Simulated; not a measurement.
# Tb2Sn12Mn12, PBEsol: a self-consistent calculation at fixed positions

Program: an electronic-structure code (development build), plane waves with its own PAW datasets. The cell is strained, with displaced atoms. It was generated, and needn't be a real material.

## Input

Lengths are in Å, energies in eV and positions fractional. Keys for the starting density, mixing and convergence are left out.

```yaml
crystal:
  lattice:
    - [8.386475, 4.855779, -0.006061]
    - [-2.779093, 4.827377, 0.0119]
    - [-0.014653, 0.01396, 9.072058]
  atoms:
    - { symbol: Tb, position: [0.992175, 0.003226, 0.0011], spin: 6.0 }
    - { symbol: Tb, position: [0.505661, 0.499585, 0.004856], spin: 6.0 }
    - { symbol: Sn, position: [0.1632, 0.503066, 0.508755], spin: 0.0 }
    - { symbol: Sn, position: [0.660345, 0.973339, 0.496249], spin: 0.0 }
    - { symbol: Sn, position: [0.333973, 0.973462, 0.492101], spin: 0.0 }
    - { symbol: Sn, position: [0.835747, 0.508192, 0.497997], spin: 0.0 }
    - { symbol: Sn, position: [0.177786, 0.474112, 0.012535], spin: 0.0 }
    - { symbol: Sn, position: [0.671384, 0.997351, 0.003176], spin: 0.0 }
    - { symbol: Sn, position: [0.336771, 0.013849, 0.008307], spin: 0.0 }
    - { symbol: Sn, position: [0.843703, 0.488276, 0.006399], spin: 0.0 }
    - { symbol: Sn, position: [0.986166, 0.001587, 0.654572], spin: 0.0 }
    - { symbol: Sn, position: [0.500152, 0.494285, 0.656469], spin: 0.0 }
    - { symbol: Sn, position: [0.001511, 0.002471, 0.336726], spin: 0.0 }
    - { symbol: Sn, position: [0.518845, 0.484737, 0.335344], spin: 0.0 }
    - { symbol: Mn, position: [0.233658, 0.715827, 0.750228], spin: 4.5 }
    - { symbol: Mn, position: [0.732523, 0.265768, 0.756624], spin: 4.5 }
    - { symbol: Mn, position: [0.242793, 0.23174, 0.737291], spin: 4.5 }
    - { symbol: Mn, position: [0.757287, 0.729465, 0.753195], spin: 4.5 }
    - { symbol: Mn, position: [0.001919, 0.506205, 0.750944], spin: 4.5 }
    - { symbol: Mn, position: [0.50995, 0.985233, 0.740031], spin: 4.5 }
    - { symbol: Mn, position: [0.011906, 0.477573, 0.249714], spin: 4.5 }
    - { symbol: Mn, position: [0.490087, 0.975272, 0.228775], spin: 4.5 }
    - { symbol: Mn, position: [0.251488, 0.236501, 0.236243], spin: 4.5 }
    - { symbol: Mn, position: [0.741892, 0.779133, 0.269438], spin: 4.5 }
    - { symbol: Mn, position: [0.26636, 0.762804, 0.251239], spin: 4.5 }
    - { symbol: Mn, position: [0.747792, 0.249848, 0.244237], spin: 4.5 }
kpoints:
  mp_grid: { grid: [2, 3, 2], shift: [0.0, 0.5, 0.0] }
magnetization:
  spin_polarized: true
scf:
  occupations: { method: fermi_dirac, width: 0.0188 }
hamiltonian:
  pseudopotentials: { kind: paw }
  xc: pbesol
basis:
  ecutwfc: 420
```

## Result

- Free energy: -137496.6806 eV per cell, -5288.3339 eV per atom (its zero depends on the PAW datasets)
- Energy extrapolated to zero smearing: -137496.6590 eV per cell
- Valence electrons: 386
- k-points at the start of the run: 8
- Spin: collinear

Electrons near each atom are the smooth valence density's integral over a sphere (radii in Å: Tb 1.40, Sn 1.40, Mn 1.40). The spheres may overlap, only waves up to 11 Å⁻¹ are summed, and the values aren't ionic charges. The spin moments are the program's own, from other spheres that don't overlap.

| Atom | Electrons | Spin moment, μB |
|---|---|---|
| Tb 1 | 16.77 | 5.71 |
| Tb 2 | 16.77 | 5.71 |
| Sn 3 | 12.38 | -0.08 |
| Sn 4 | 12.41 | -0.06 |
| Sn 5 | 12.35 | -0.07 |
| Sn 6 | 12.34 | -0.08 |
| Sn 7 | 12.48 | -0.07 |
| Sn 8 | 12.46 | -0.09 |
| Sn 9 | 12.51 | -0.06 |
| Sn 10 | 12.45 | -0.09 |
| Sn 11 | 12.31 | -0.09 |
| Sn 12 | 12.32 | -0.09 |
| Sn 13 | 12.33 | -0.09 |
| Sn 14 | 12.35 | -0.08 |
| Mn 15 | 14.38 | 2.53 |
| Mn 16 | 14.37 | 2.65 |
| Mn 17 | 14.32 | 2.73 |
| Mn 18 | 14.42 | 2.47 |
| Mn 19 | 14.44 | 2.40 |
| Mn 20 | 14.33 | 2.67 |
| Mn 21 | 14.38 | 2.68 |
| Mn 22 | 14.57 | 2.24 |
| Mn 23 | 14.53 | 2.39 |
| Mn 24 | 14.53 | 2.21 |
| Mn 25 | 14.49 | 2.25 |
| Mn 26 | 14.42 | 2.52 |

Long-wave Fourier components of the smooth valence density, as its integral over the cell times exp(-iG·r), in electrons:

| h k l | d, Å | Re | Im |
|---|---|---|---|
| 1 0 0 | 9.691 | -1.36 | 2.15 |
| 0 0 1 | 9.072 | 8.24 | -4.11 |
| 1 0 -1 | 6.627 | 1.65 | -4.98 |
| 1 0 1 | 6.619 | -3.74 | 3.62 |
| 0 1 0 | 5.570 | 0.12 | 0.41 |
| 2 0 0 | 4.845 | -19.5 | -5.34 |
| 1 1 0 | 4.834 | -23.8 | -4.72 |
| 1 -1 0 | 4.824 | -19.3 | 5.05 |
| 0 1 1 | 4.756 | -1.68 | -18.6 |
| 0 1 -1 | 4.738 | 2.90 | -0.38 |
| 0 0 2 | 4.536 | -53.4 | -10.6 |
| 2 0 -1 | 4.276 | 1.04 | 2.88 |
| 1 1 1 | 4.272 | -1.72 | 0.08 |
| 2 0 1 | 4.272 | 11.2 | 4.23 |

A later search on this cell and these settings reached a state 12 meV per atom lower, so the state above isn't the ground state. An open f shell has many self-consistent states, and a run often ends in a higher one.
